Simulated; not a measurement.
# ZnSnNd2S4Br, PBE: a self-consistent calculation at fixed positions

Program: an electronic-structure code (development build), plane waves with its own PAW datasets. The cell is a crystal's, with a point defect. It was generated, and needn't be a real material.

## Input

Lengths are in Å, energies in eV and positions fractional. Keys for the starting density, mixing and convergence are left out.

```yaml
crystal:
  lattice:
    - [5.098836, 5.174498, -0.000831]
    - [5.100142, -5.175785, 0.000135]
    - [5.107641, -0.000165, -5.137685]
  atoms:
    - { symbol: Zn, position: [0.013095, 0.001392, 0.496688] }
    - { symbol: Sn, position: [0.267205, 0.752214, 0.984799] }
    - { symbol: Nd, position: [0.800517, 0.193408, 0.990082] }
    - { symbol: Nd, position: [0.527841, 0.458901, 0.505131] }
    - { symbol: S, position: [0.619256, 0.850355, 0.972557] }
    - { symbol: S, position: [0.144499, 0.378966, 0.025176] }
    - { symbol: S, position: [0.33856, 0.076964, 0.557466] }
    - { symbol: S, position: [0.916502, 0.659788, 0.444915] }
    - { symbol: Br, position: [0.668747, 0.711937, 0.761868] }
kpoints:
  mp_grid: { grid: [3, 3, 4], shift: [0.5, 0.5, 0.5] }
magnetization:
  spin_polarized: false
scf:
  occupations: { method: fermi_dirac }
  lower_state_search: "off"
hamiltonian:
  pseudopotentials: { kind: paw }
  xc: pbe
basis:
  ecutwfc: 420
```

## Result

- Free energy: -30395.2669 eV per cell, -3377.2519 eV per atom (its zero depends on the PAW datasets)
- Energy extrapolated to zero smearing: -30394.5030 eV per cell
- Valence electrons: 85
- k-points at the start of the run: 18
- Spin: not polarised

Electrons near each atom are the smooth valence density's integral over a sphere (radii in Å: Zn 1.40, Sn 1.40, Nd 1.40, S 1.32, Br 1.40). The spheres may overlap, only waves up to 11 Å⁻¹ are summed, and the values aren't ionic charges.

| Atom | Electrons |
|---|---|
| Zn 1 | 11.11 |
| Sn 2 | 12.24 |
| Nd 3 | 11.45 |
| Nd 4 | 11.47 |
| S 5 | 5.58 |
| S 6 | 5.23 |
| S 7 | 5.26 |
| S 8 | 5.36 |
| Br 9 | 6.59 |

Long-wave Fourier components of the smooth valence density, as its integral over the cell times exp(-iG·r), in electrons:

| h k l | d, Å | Re | Im |
|---|---|---|---|
| 0 1 1 | 5.935 | -3.17 | 5.45 |
| 1 0 1 | 5.935 | -3.26 | -7.52 |
| 0 1 0 | 5.929 | 3.80 | 6.31 |
| 1 0 0 | 5.928 | 0.49 | 2.17 |
| 1 -1 0 | 5.175 | 5.86 | 3.75 |
| 0 0 1 | 5.137 | 1.52 | 6.96 |
| 1 1 1 | 5.099 | 4.27 | -3.00 |
| 1 -1 1 | 3.646 | -32.1 | 26.0 |
| 1 -1 -1 | 3.646 | -29.5 | 21.3 |
| 0 2 1 | 3.633 | -31.4 | 0.09 |
| 2 0 1 | 3.632 | -30.5 | -5.92 |
| 1 1 2 | 3.622 | 24.5 | 3.43 |
| 1 1 0 | 3.616 | 18.8 | -3.82 |
| 1 -2 -1 | 3.115 | -10.3 | -0.35 |

This state isn't known to be the ground state.
